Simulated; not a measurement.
# KF4, PBE: a self-consistent calculation at fixed positions

Program: an electronic-structure code (development build), plane waves with its own PAW datasets. The system is an isolated atom, molecule or cluster in a periodic box.

## Input

Lengths are in Å, energies in eV and positions fractional. Keys for the starting density, mixing and convergence are left out.

```yaml
crystal:
  lattice:
    - [15.781898, 0.0, 0.0]
    - [0.0, 15.577032, 0.0]
    - [0.0, 0.0, 15.687404]
  atoms:
    - { symbol: K, position: [0.515637143, 0.533579547, 0.492893897] }
    - { symbol: F, position: [0.569255352, 0.620304081, 0.622975515] }
    - { symbol: F, position: [0.374767069, 0.599827871, 0.438022269] }
    - { symbol: F, position: [0.484871524, 0.379695919, 0.545860565] }
    - { symbol: F, position: [0.625232931, 0.533145063, 0.377024485] }
kpoints:
  mp_grid: { grid: [1, 1, 1], shift: [0.0, 0.0, 0.0] }
magnetization:
  spin_polarized: true
scf:
  occupations: { method: fermi_dirac }
hamiltonian:
  pseudopotentials: { kind: paw }
  xc: pbe
basis:
  ecutwfc: 420
```

## Result

- Free energy: -4762.4676 eV per cell, -952.4935 eV per atom (its zero depends on the PAW datasets)
- Energy extrapolated to zero smearing: -4762.3021 eV per cell
- Valence electrons: 37
- k-points at the start of the run: 1
- Spin: collinear
- Total spin moment of the cell: about 3.0 μB

Electrons near each atom are the smooth valence density's integral over a sphere (radii in Å: K 1.40, F 0.96). The spheres may overlap, only waves up to 11 Å⁻¹ are summed, and the values aren't ionic charges. The spin moments are the program's own, from other spheres that don't overlap.

| Atom | Electrons | Spin moment, μB |
|---|---|---|
| K 1 | 7.84 | 0.00 |
| F 2 | 6.36 | 0.73 |
| F 3 | 6.36 | 0.73 |
| F 4 | 6.36 | 0.72 |
| F 5 | 6.37 | 0.70 |

Long-wave Fourier components of the smooth valence density, as its integral over the cell times exp(-iG·r), in electrons:

| h k l | d, Å | Re | Im |
|---|---|---|---|
| 1 0 0 | 15.782 | -31.6 | 3.12 |
| 0 0 1 | 15.687 | -31.6 | -1.05 |
| 0 1 0 | 15.577 | -30.9 | 7.33 |
| 1 0 1 | 11.126 | 27.0 | -1.96 |
| 1 0 -1 | 11.126 | 27.6 | -0.49 |
| 1 1 0 | 11.086 | 25.6 | -8.44 |
| 1 -1 0 | 11.086 | 27.1 | 1.89 |
| 0 1 1 | 11.053 | 27.2 | -3.04 |
| 0 1 -1 | 11.053 | 25.8 | -7.64 |
| 1 1 1 | 9.054 | -23.4 | 2.66 |
| 1 1 -1 | 9.054 | -22.0 | 7.61 |
| 1 -1 1 | 9.054 | -23.2 | -0.64 |
| 1 -1 -1 | 9.054 | -22.6 | -3.31 |
| 2 0 0 | 7.891 | 18.6 | -5.46 |

This state isn't known to be the ground state.
